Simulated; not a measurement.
# Pb4Co2Te2Ga12, a composed functional: a self-consistent calculation at fixed positions

Program: an electronic-structure code (development build), plane waves with its own PAW datasets. The cell is disordered. It was generated, and needn't be a real material.

## Input

Lengths are in Å, energies in eV and positions fractional. Keys for the starting density, mixing and convergence are left out.

```yaml
crystal:
  lattice:
    - [7.667118, -0.776048, 0.479101]
    - [1.029973, 6.78424, 0.976758]
    - [-0.175358, 0.05006, 7.058631]
  atoms:
    - { symbol: Pb, position: [0.523847, 0.570896, 0.98476] }
    - { symbol: Pb, position: [0.230096, 0.981483, 0.453943] }
    - { symbol: Pb, position: [0.891996, 0.979784, 0.291058] }
    - { symbol: Pb, position: [0.954247, 0.577705, 0.465597] }
    - { symbol: Co, position: [0.391359, 0.189103, 0.136698] }
    - { symbol: Co, position: [0.613957, 0.735231, 0.301354] }
    - { symbol: Te, position: [0.963477, 0.143469, 0.680091] }
    - { symbol: Te, position: [0.322168, 0.576061, 0.484671] }
    - { symbol: Ga, position: [0.755707, 0.357624, 0.271643] }
    - { symbol: Ga, position: [0.83689, 0.458482, 0.830516] }
    - { symbol: Ga, position: [0.062092, 0.233433, 0.026459] }
    - { symbol: Ga, position: [0.703999, 0.126176, 0.958596] }
    - { symbol: Ga, position: [0.199068, 0.521151, 0.146997] }
    - { symbol: Ga, position: [0.888871, 0.675894, 0.084284] }
    - { symbol: Ga, position: [0.765921, 0.832016, 0.756892] }
    - { symbol: Ga, position: [0.157214, 0.878944, 0.983654] }
    - { symbol: Ga, position: [0.435767, 0.923625, 0.770138] }
    - { symbol: Ga, position: [0.31374, 0.279149, 0.775224] }
    - { symbol: Ga, position: [0.609369, 0.366999, 0.607678] }
    - { symbol: Ga, position: [0.57187, 0.064967, 0.442133] }
kpoints:
  mp_grid: { grid: [3, 3, 3], shift: [0.0, 0.0, 0.0] }
magnetization:
  spin_polarized: false
scf:
  occupations: { method: fermi_dirac }
  lower_state_search: "off"
hamiltonian:
  pseudopotentials: { kind: paw }
  xc: { exchange: r2scan, correlation: pbe }
basis:
  ecutwfc: 500
```

## Result

- Free energy: -117391.7631 eV per cell, -5869.5882 eV per atom (its zero depends on the PAW datasets)
- Energy extrapolated to zero smearing: -117391.5945 eV per cell
- Valence electrons: 278
- k-points at the start of the run: 14
- Spin: not polarised

Electrons near each atom are the smooth valence density's integral over a sphere (radii in Å: Pb 1.40, Co 1.39, Te 1.40, Ga 1.40). The spheres may overlap, only waves up to 11 Å⁻¹ are summed, and the values aren't ionic charges.

| Atom | Electrons |
|---|---|
| Pb 1 | 12.18 |
| Pb 2 | 12.21 |
| Pb 3 | 12.32 |
| Pb 4 | 12.25 |
| Co 5 | 16.43 |
| Co 6 | 16.44 |
| Te 7 | 14.31 |
| Te 8 | 14.28 |
| Ga 9 | 12.16 |
| Ga 10 | 12.45 |
| Ga 11 | 12.26 |
| Ga 12 | 12.07 |
| Ga 13 | 12.20 |
| Ga 14 | 12.38 |
| Ga 15 | 12.16 |
| Ga 16 | 12.09 |
| Ga 17 | 12.18 |
| Ga 18 | 12.14 |
| Ga 19 | 12.21 |
| Ga 20 | 12.23 |

Long-wave Fourier components of the smooth valence density, as its integral over the cell times exp(-iG·r), in electrons:

| h k l | d, Å | Re | Im |
|---|---|---|---|
| 1 0 0 | 7.705 | -6.80 | 16.3 |
| 0 0 1 | 6.984 | 11.0 | -8.32 |
| 0 1 0 | 6.849 | 2.46 | -11.3 |
| 0 1 1 | 5.280 | 12.5 | 0.27 |
| 1 1 0 | 5.260 | -8.87 | -4.02 |
| 1 0 1 | 5.250 | 10.1 | -3.66 |
| 1 0 -1 | 5.103 | 13.0 | -4.16 |
| 1 -1 0 | 4.989 | 6.06 | -8.05 |
| 0 1 -1 | 4.575 | -16.5 | -18.2 |
| 1 1 1 | 4.489 | 4.16 | 2.67 |
| 1 -1 -1 | 4.234 | 14.0 | -5.11 |
| 1 1 -1 | 3.963 | -22.4 | -6.11 |
| 1 -1 1 | 3.905 | 11.0 | -5.51 |
| 2 0 0 | 3.853 | -10.7 | 13.1 |

This state isn't known to be the ground state.
